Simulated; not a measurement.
# Ru5Eu, a composed functional: a self-consistent calculation at fixed positions

Program: an electronic-structure code (development build), plane waves with its own PAW datasets. The cell is a known structure type with other elements put in, then strained and with its atoms displaced. It was generated, and needn't be a real material.

## Input

Lengths are in Å, energies in eV and positions fractional. Keys for the starting density, mixing and convergence are left out.

```yaml
crystal:
  lattice:
    - [5.2149, -0.14001, 0.080979]
    - [-2.728702, 4.508007, 0.024519]
    - [0.066441, 0.061589, 4.306235]
  atoms:
    - { symbol: Ru, position: [0.24921, 0.61758, 0.006705] }
    - { symbol: Ru, position: [0.6393, 0.327871, 0.989785] }
    - { symbol: Eu, position: [0.003094, 0.980713, 0.944199] }
    - { symbol: Ru, position: [0.490252, 0.00897, 0.543283] }
    - { symbol: Ru, position: [0.488719, 0.497644, 0.521838] }
    - { symbol: Ru, position: [0.989981, 0.479378, 0.472226] }
kpoints:
  mp_grid: { grid: [4, 4, 4], shift: [0.5, 0.0, 0.5] }
magnetization:
  spin_polarized: false
scf:
  occupations: { method: fermi_dirac }
  lower_state_search: "off"
hamiltonian:
  pseudopotentials: { kind: paw }
  xc: { exchange: { rpbe: 0.32, pbe: 0.68 }, correlation: pbesol }
basis:
  ecutwfc: 420
```

## Result

- Free energy: -38220.2604 eV per cell, -6370.0434 eV per atom (its zero depends on the PAW datasets)
- Energy extrapolated to zero smearing: -38219.8314 eV per cell
- Valence electrons: 97
- k-points at the start of the run: 32
- Spin: not polarised

Electrons near each atom are the smooth valence density's integral over a sphere (radii in Å: Ru 1.40, Eu 1.40). The spheres may overlap, only waves up to 11 Å⁻¹ are summed, and the values aren't ionic charges.

| Atom | Electrons |
|---|---|
| Ru 1 | 15.48 |
| Ru 2 | 15.43 |
| Eu 3 | 14.91 |
| Ru 4 | 15.45 |
| Ru 5 | 15.35 |
| Ru 6 | 15.64 |

Long-wave Fourier components of the smooth valence density, as its integral over the cell times exp(-iG·r), in electrons:

| h k l | d, Å | Re | Im |
|---|---|---|---|
| 1 -1 0 | 4.601 | -13.2 | -4.20 |
| 0 1 0 | 4.432 | -15.0 | -3.60 |
| 1 0 0 | 4.386 | -7.74 | -4.02 |
| 0 0 1 | 4.303 | 0.09 | 7.47 |
| 1 -1 1 | 3.163 | 10.1 | 0.57 |
| 1 0 1 | 3.138 | 12.2 | -4.66 |
| 0 1 1 | 3.135 | 7.63 | 7.50 |
| 1 -1 -1 | 3.123 | 6.42 | -7.18 |
| 0 1 -1 | 3.042 | 6.65 | -5.30 |
| 1 0 -1 | 3.009 | 12.7 | 0.90 |
| 1 -2 0 | 2.632 | 16.3 | -5.52 |
| 2 -1 0 | 2.604 | 13.7 | 7.36 |
| 1 1 0 | 2.511 | 13.1 | 7.55 |
| 2 -2 0 | 2.301 | 22.2 | -2.58 |

This state isn't known to be the ground state.
